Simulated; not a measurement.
# CuNiLa2Se2O2, a composed functional: a self-consistent calculation at fixed positions

Program: an electronic-structure code (development build), plane waves with its own PAW datasets. The cell is a crystal's, with a point defect. It was generated, and needn't be a real material.

## Input

Lengths are in Å, energies in eV and positions fractional. Keys for the starting density, mixing and convergence are left out.

```yaml
crystal:
  lattice:
    - [4.061284, 0.010556, -0.022306]
    - [0.010556, 4.135691, 0.02571]
    - [-0.04825, 0.055613, 9.021457]
  atoms:
    - { symbol: Cu, position: [0.244761, 0.749761, 0.496475] }
    - { symbol: Ni, position: [0.757215, 0.24413, 0.501695] }
    - { symbol: La, position: [0.233077, 0.252161, 0.14444] }
    - { symbol: La, position: [0.760968, 0.756975, 0.854496] }
    - { symbol: Se, position: [0.252313, 0.254311, 0.666211] }
    - { symbol: Se, position: [0.736975, 0.722378, 0.32617] }
    - { symbol: O, position: [0.256386, 0.740473, 0.999212] }
    - { symbol: O, position: [0.75364, 0.248734, 0.990695] }
kpoints:
  mp_grid: { grid: [5, 4, 2], shift: [0.5, 0.5, 0.0] }
magnetization:
  spin_polarized: false
scf:
  occupations: { method: fermi_dirac }
  lower_state_search: "off"
hamiltonian:
  pseudopotentials: { kind: paw }
  xc: { exchange: { rpbe: 0.62, b88: 0.38 }, correlation: pbe }
basis:
  ecutwfc: 420
```

## Result

- Free energy: -37110.8371 eV per cell, -4638.8546 eV per atom (its zero depends on the PAW datasets)
- Energy extrapolated to zero smearing: -37110.7466 eV per cell
- Valence electrons: 103
- k-points at the start of the run: 20
- Spin: not polarised

Electrons near each atom are the smooth valence density's integral over a sphere (radii in Å: Cu 1.40, Ni 1.38, La 1.40, Se 1.40, O 0.95). The spheres may overlap, only waves up to 11 Å⁻¹ are summed, and the values aren't ionic charges.

| Atom | Electrons |
|---|---|
| Cu 1 | 18.43 |
| Ni 2 | 17.40 |
| La 3 | 8.19 |
| La 4 | 8.22 |
| Se 5 | 15.15 |
| Se 6 | 15.14 |
| O 7 | 5.67 |
| O 8 | 5.67 |

Long-wave Fourier components of the smooth valence density, as its integral over the cell times exp(-iG·r), in electrons:

| h k l | d, Å | Re | Im |
|---|---|---|---|
| 0 0 1 | 9.021 | -26.9 | -0.16 |
| 0 0 2 | 4.510 | 25.7 | 0.40 |
| 0 1 0 | 4.135 | -2.12 | 0.79 |
| 1 0 0 | 4.061 | 0.97 | -0.97 |
| 0 1 1 | 3.777 | 14.0 | 1.49 |
| 0 1 -1 | 3.742 | -13.1 | -2.26 |
| 1 0 -1 | 3.718 | -12.3 | 0.88 |
| 1 0 1 | 3.688 | 12.0 | 2.04 |
| 0 1 2 | 3.067 | -25.6 | -0.96 |
| 1 0 -2 | 3.034 | 27.4 | -1.18 |
| 0 1 -2 | 3.029 | 28.1 | 1.19 |
| 0 0 3 | 3.007 | -4.82 | 1.85 |
| 1 0 2 | 3.002 | -24.2 | -2.60 |
| 1 1 0 | 2.905 | 8.13 | -1.79 |

This state isn't known to be the ground state.
